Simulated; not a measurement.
# Ge12O24, PBE +U: a self-consistent calculation at fixed positions

Program: an electronic-structure code (development build), plane waves with its own PAW datasets. The cell is a crystal's, with a point defect. It was generated, and needn't be a real material.

## Input

Lengths are in Å, energies in eV and positions fractional. Keys for the starting density, mixing and convergence are left out.

```yaml
crystal:
  lattice:
    - [4.42744139, 4.42744139, 0.0]
    - [-4.42744139, 4.42744139, 0.0]
    - [0.0, 0.0, 8.76633394]
  atoms:
    - { symbol: Ge, position: [0.0, 0.009384073, 0.007979654] }
    - { symbol: Ge, position: [0.0, 0.0, 0.333333333] }
    - { symbol: Ge, position: [0.0, 0.009384073, 0.658687013] }
    - { symbol: Ge, position: [0.5, 0.5, 0.0] }
    - { symbol: Ge, position: [0.5, 0.5, 0.333333333] }
    - { symbol: Ge, position: [0.5, 0.5, 0.666666667] }
    - { symbol: Ge, position: [0.5, 0.0, 0.166666667] }
    - { symbol: Ge, position: [0.5, 0.0, 0.5] }
    - { symbol: Ge, position: [0.5, 0.0, 0.833333333] }
    - { symbol: Ge, position: [0.0, 0.5, 0.166666667] }
    - { symbol: Ge, position: [0.0, 0.5, 0.5] }
    - { symbol: Ge, position: [0.0, 0.485409719, 0.833333333] }
    - { symbol: O, position: [0.304, 0.0, 0.0] }
    - { symbol: O, position: [0.304, 0.0, 0.333333333] }
    - { symbol: O, position: [0.304, 0.0, 0.666666667] }
    - { symbol: O, position: [0.804, 0.5, 0.0] }
    - { symbol: O, position: [0.804, 0.5, 0.333333333] }
    - { symbol: O, position: [0.804, 0.5, 0.666666667] }
    - { symbol: O, position: [0.696, 0.0, 0.0] }
    - { symbol: O, position: [0.696, 0.0, 0.333333333] }
    - { symbol: O, position: [0.696, 0.0, 0.666666667] }
    - { symbol: O, position: [0.196, 0.5, 0.0] }
    - { symbol: O, position: [0.196, 0.5, 0.333333333] }
    - { symbol: O, position: [0.196, 0.5, 0.666666667] }
    - { symbol: O, position: [0.5, 0.696, 0.166666667] }
    - { symbol: O, position: [0.5, 0.696, 0.5] }
    - { symbol: O, position: [0.5, 0.696, 0.833333333] }
    - { symbol: O, position: [0.0, 0.196, 0.166666667] }
    - { symbol: O, position: [0.0, 0.196, 0.5] }
    - { symbol: O, position: [0.0, 0.196, 0.833333333] }
    - { symbol: O, position: [0.5, 0.304, 0.166666667] }
    - { symbol: O, position: [0.5, 0.304, 0.5] }
    - { symbol: O, position: [0.5, 0.304, 0.833333333] }
    - { symbol: O, position: [0.0, 0.804, 0.166666667] }
    - { symbol: O, position: [0.0, 0.804, 0.5] }
    - { symbol: O, position: [0.0, 0.804, 0.833333333], spin: 1.0 }
kpoints:
  mp_grid: { grid: [3, 3, 2], shift: [0.0, 0.0, 0.5] }
magnetization:
  spin_polarized: true
scf:
  occupations: { method: fermi_dirac }
hamiltonian:
  pseudopotentials: { kind: paw }
  xc: pbe
  hubbard:
    projectors: all-electron-ortho-atomic
    sites: [{ species: O, l: p, u_eff: 8.6 }]
basis:
  ecutwfc: 420
total_charge: 1
```

## Result

- Free energy: -65087.9630 eV per cell, -1807.9990 eV per atom (its zero depends on the PAW datasets)
- Energy extrapolated to zero smearing: -65087.9630 eV per cell
- Valence electrons: 311
- k-points at the start of the run: 4
- Spin: collinear

Electrons near each atom are the smooth valence density's integral over a sphere (radii in Å: Ge 1.40, O 0.95). The spheres may overlap, only waves up to 11 Å⁻¹ are summed, and the values aren't ionic charges. The spin moments are the program's own, from other spheres that don't overlap.

| Atom | Electrons | Spin moment, μB |
|---|---|---|
| Ge 1 | 14.17 | 0.00 |
| Ge 2 | 14.10 | 0.00 |
| Ge 3 | 14.17 | 0.00 |
| Ge 4 | 14.11 | 0.00 |
| Ge 5 | 14.09 | 0.00 |
| Ge 6 | 14.11 | 0.00 |
| Ge 7 | 14.10 | 0.00 |
| Ge 8 | 14.10 | 0.00 |
| Ge 9 | 14.11 | 0.00 |
| Ge 10 | 14.10 | 0.00 |
| Ge 11 | 14.10 | 0.00 |
| Ge 12 | 14.16 | 0.00 |
| O 13 | 5.89 | 0.01 |
| O 14 | 5.89 | 0.00 |
| O 15 | 5.89 | 0.01 |
| O 16 | 5.89 | 0.00 |
| O 17 | 5.89 | 0.00 |
| O 18 | 5.89 | 0.00 |
| O 19 | 5.89 | 0.01 |
| O 20 | 5.89 | 0.00 |
| O 21 | 5.89 | 0.01 |
| O 22 | 5.89 | 0.00 |
| O 23 | 5.89 | 0.00 |
| O 24 | 5.89 | 0.00 |
| O 25 | 5.89 | 0.00 |
| O 26 | 5.89 | 0.00 |
| O 27 | 5.89 | 0.00 |
| O 28 | 5.93 | 0.00 |
| O 29 | 5.93 | 0.00 |
| O 30 | 5.92 | 0.00 |
| O 31 | 5.89 | 0.00 |
| O 32 | 5.89 | 0.00 |
| O 33 | 5.89 | 0.00 |
| O 34 | 5.89 | 0.00 |
| O 35 | 5.89 | 0.00 |
| O 36 | 5.56 | 0.83 |

Long-wave Fourier components of the smooth valence density, as its integral over the cell times exp(-iG·r), in electrons:

| h k l | d, Å | Re | Im |
|---|---|---|---|
| 0 0 1 | 8.766 | -0.69 | -1.19 |
| 0 1 0 | 6.261 | -0.12 | -2.76 |
| 1 0 0 | 6.261 | -0.31 | 0.00 |
| 0 1 1 | 5.095 | 1.15 | -1.94 |
| 0 1 -1 | 5.095 | -2.26 | -0.03 |
| 1 0 1 | 5.095 | -0.64 | -1.12 |
| 1 0 -1 | 5.095 | -0.64 | 1.12 |
| 1 1 0 | 4.427 | -0.08 | -2.55 |
| 1 -1 0 | 4.427 | -0.08 | 2.55 |
| 0 0 2 | 4.383 | 1.08 | -1.88 |
| 1 1 1 | 3.952 | 1.06 | -1.78 |
| 1 1 -1 | 3.952 | -2.07 | -0.03 |
| 1 -1 1 | 3.952 | -2.07 | 0.03 |
| 1 -1 -1 | 3.952 | 1.06 | 1.78 |

This state isn't known to be the ground state.
